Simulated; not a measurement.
# I2CH2Cu2Bi4S8K2, r2SCAN: a self-consistent calculation at fixed positions

Program: an electronic-structure code (development build), plane waves with its own PAW datasets. The cell is a stack of two films. It was generated, and needn't be a real material.

## Input

Lengths are in Å, energies in eV and positions fractional. Keys for the starting density, mixing and convergence are left out.

```yaml
crystal:
  lattice:
    - [7.098057, -0.052457, -0.08711]
    - [1.008612, -4.157149, -0.031614]
    - [-0.231006, 0.089813, 18.838579]
  atoms:
    - { symbol: I, position: [0.987289, 0.000421, 0.049537] }
    - { symbol: I, position: [0.487498, 0.170276, 0.107823] }
    - { symbol: C, position: [0.688918, 0.930728, 0.024545] }
    - { symbol: H, position: [0.810924, 0.592507, 0.191145] }
    - { symbol: H, position: [0.685786, 0.724644, 0.025924] }
    - { symbol: Cu, position: [0.248255, 0.268169, 0.562259] }
    - { symbol: Cu, position: [0.846165, 0.954511, 0.929886] }
    - { symbol: Bi, position: [0.772299, 0.509229, 0.78541] }
    - { symbol: Bi, position: [0.313614, 0.732525, 0.421423] }
    - { symbol: S, position: [0.039237, 0.36154, 0.451125] }
    - { symbol: S, position: [0.060718, 0.862482, 0.818904] }
    - { symbol: S, position: [0.010658, 0.383751, 0.647757] }
    - { symbol: S, position: [0.081222, 0.856194, 0.291391] }
    - { symbol: Bi, position: [0.240555, 0.764554, 0.700125] }
    - { symbol: Bi, position: [0.860698, 0.463238, 0.33946] }
    - { symbol: S, position: [0.512951, 0.132624, 0.753111] }
    - { symbol: S, position: [0.575856, 0.108191, 0.386275] }
    - { symbol: K, position: [0.32729, 0.235678, 0.912253] }
    - { symbol: K, position: [0.78147, 0.007004, 0.545011] }
    - { symbol: S, position: [0.688004, 0.526638, 0.9126] }
    - { symbol: S, position: [0.402698, 0.686174, 0.545869] }
kpoints:
  mp_grid: { grid: [3, 4, 1], shift: [0.0, 0.5, 0.5] }
magnetization:
  spin_polarized: false
scf:
  occupations: { method: fermi_dirac, width: 0.1089 }
  lower_state_search: "off"
hamiltonian:
  pseudopotentials: { kind: paw }
  xc: r2scan
basis:
  ecutwfc: 500
```

## Result

- Free energy: -88579.4641 eV per cell, -4218.0697 eV per atom (its zero depends on the PAW datasets)
- Energy extrapolated to zero smearing: -88579.3309 eV per cell
- Valence electrons: 204
- k-points at the start of the run: 6
- Spin: not polarised

Electrons near each atom are the smooth valence density's integral over a sphere (radii in Å: I 1.40, C 1.06, H 0.66, Cu 1.40, Bi 1.40, S 1.32, K 1.40). The spheres may overlap, only waves up to 11 Å⁻¹ are summed, and the values aren't ionic charges.

| Atom | Electrons |
|---|---|
| I 1 | 15.11 |
| I 2 | 15.04 |
| C 3 | 4.00 |
| H 4 | 0.46 |
| H 5 | 1.19 |
| Cu 6 | 18.53 |
| Cu 7 | 18.61 |
| Bi 8 | 12.65 |
| Bi 9 | 12.66 |
| S 10 | 5.44 |
| S 11 | 5.33 |
| S 12 | 5.32 |
| S 13 | 5.15 |
| Bi 14 | 12.59 |
| Bi 15 | 12.67 |
| S 16 | 5.25 |
| S 17 | 5.21 |
| K 18 | 7.82 |
| K 19 | 7.83 |
| S 20 | 5.41 |
| S 21 | 5.45 |

Long-wave Fourier components of the smooth valence density, as its integral over the cell times exp(-iG·r), in electrons:

| h k l | d, Å | Re | Im |
|---|---|---|---|
| 0 0 1 | 18.834 | -2.33 | 23.2 |
| 0 0 2 | 9.417 | 30.5 | 11.4 |
| 1 0 0 | 6.884 | 16.2 | -0.82 |
| 1 0 -1 | 6.511 | 0.19 | 35.5 |
| 1 0 1 | 6.421 | 8.70 | 43.1 |
| 0 0 3 | 6.278 | 9.88 | -11.5 |
| 1 0 -2 | 5.616 | 29.2 | -17.9 |
| 1 0 2 | 5.501 | -27.3 | 7.13 |
| 0 0 4 | 4.708 | -10.9 | -18.5 |
| 1 0 -3 | 4.689 | 24.3 | -7.96 |
| 1 0 3 | 4.590 | 19.1 | 20.2 |
| 0 1 0 | 4.149 | 20.7 | -8.97 |
| 0 1 -1 | 4.060 | 37.6 | 3.70 |
| 0 1 1 | 4.044 | 28.7 | -2.03 |

This state isn't known to be the ground state.
